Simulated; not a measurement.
# Si4Pd4Ir4Bi4S4, PBE: a self-consistent calculation at fixed positions

Program: an electronic-structure code (development build), plane waves with its own PAW datasets. The cell is a stack of two films. It was generated, and needn't be a real material.

## Input

Lengths are in Å, energies in eV and positions fractional. Keys for the starting density, mixing and convergence are left out.

```yaml
crystal:
  lattice:
    - [5.891053, -0.000134, 0.000132]
    - [0.000128, -5.65877, -0.004858]
    - [0.000213, 0.008211, 9.567309]
  atoms:
    - { symbol: Si, position: [0.375455, 0.848929, 0.246721] }
    - { symbol: Si, position: [0.875475, 0.997872, 0.079504] }
    - { symbol: Si, position: [0.019036, 0.357513, 0.239869] }
    - { symbol: Si, position: [0.527833, 0.500063, 0.079401] }
    - { symbol: Pd, position: [0.764795, 0.669641, 0.241264] }
    - { symbol: Pd, position: [0.26087, 0.167661, 0.078031] }
    - { symbol: Pd, position: [0.651235, 0.190396, 0.242321] }
    - { symbol: Pd, position: [0.146628, 0.684634, 0.084687] }
    - { symbol: Ir, position: [0.433549, 0.015998, 0.829877] }
    - { symbol: Ir, position: [0.451996, 0.51097, 0.488666] }
    - { symbol: Ir, position: [0.952225, 0.527462, 0.825975] }
    - { symbol: Ir, position: [0.946099, 0.011517, 0.492743] }
    - { symbol: Bi, position: [0.818403, 0.393284, 0.410034] }
    - { symbol: Bi, position: [0.066556, 0.896706, 0.894281] }
    - { symbol: Bi, position: [0.559113, 0.904124, 0.419113] }
    - { symbol: Bi, position: [0.323733, 0.398062, 0.896145] }
    - { symbol: S, position: [0.069332, 0.631811, 0.566441] }
    - { symbol: S, position: [0.822156, 0.141754, 0.738173] }
    - { symbol: S, position: [0.31788, 0.123405, 0.565673] }
    - { symbol: S, position: [0.556375, 0.640146, 0.741022] }
kpoints:
  mp_grid: { grid: [3, 3, 2], shift: [0.5, 0.5, 0.0] }
magnetization:
  spin_polarized: false
scf:
  occupations: { method: fermi_dirac }
  lower_state_search: "off"
hamiltonian:
  pseudopotentials: { kind: paw }
  xc: pbe
basis:
  ecutwfc: 420
```

## Result

- Free energy: -131337.4810 eV per cell, -6566.8741 eV per atom (its zero depends on the PAW datasets)
- Energy extrapolated to zero smearing: -131337.3608 eV per cell
- Valence electrons: 240
- k-points at the start of the run: 10
- Spin: not polarised

Electrons near each atom are the smooth valence density's integral over a sphere (radii in Å: Si 1.40, Pd 1.40, Ir 1.40, Bi 1.40, S 1.32). The spheres may overlap, only waves up to 11 Å⁻¹ are summed, and the values aren't ionic charges.

| Atom | Electrons |
|---|---|
| Si 1 | 4.53 |
| Si 2 | 4.10 |
| Si 3 | 4.57 |
| Si 4 | 4.04 |
| Pd 5 | 18.23 |
| Pd 6 | 18.20 |
| Pd 7 | 18.33 |
| Pd 8 | 18.21 |
| Ir 9 | 16.47 |
| Ir 10 | 16.36 |
| Ir 11 | 16.43 |
| Ir 12 | 16.35 |
| Bi 13 | 14.37 |
| Bi 14 | 14.15 |
| Bi 15 | 14.08 |
| Bi 16 | 14.06 |
| S 17 | 5.49 |
| S 18 | 5.44 |
| S 19 | 5.57 |
| S 20 | 5.48 |

Long-wave Fourier components of the smooth valence density, as its integral over the cell times exp(-iG·r), in electrons:

| h k l | d, Å | Re | Im |
|---|---|---|---|
| 0 0 1 | 9.567 | 8.51 | -16.7 |
| 1 0 0 | 5.891 | 0.62 | -1.49 |
| 0 1 0 | 5.659 | 0.22 | 0.55 |
| 1 0 1 | 5.016 | 42.0 | -32.7 |
| 1 0 -1 | 5.016 | -14.1 | -49.8 |
| 0 1 -1 | 4.874 | 2.18 | -0.93 |
| 0 1 1 | 4.867 | -1.00 | 3.12 |
| 0 0 2 | 4.784 | 9.19 | 27.0 |
| 1 1 0 | 4.081 | -7.92 | 10.3 |
| 1 -1 0 | 4.081 | -3.81 | -22.0 |
| 1 1 -1 | 3.756 | -21.0 | 19.0 |
| 1 -1 1 | 3.755 | -8.63 | -25.4 |
| 1 1 1 | 3.752 | -21.1 | 10.9 |
| 1 -1 -1 | 3.752 | -4.50 | -26.8 |

This state isn't known to be the ground state.
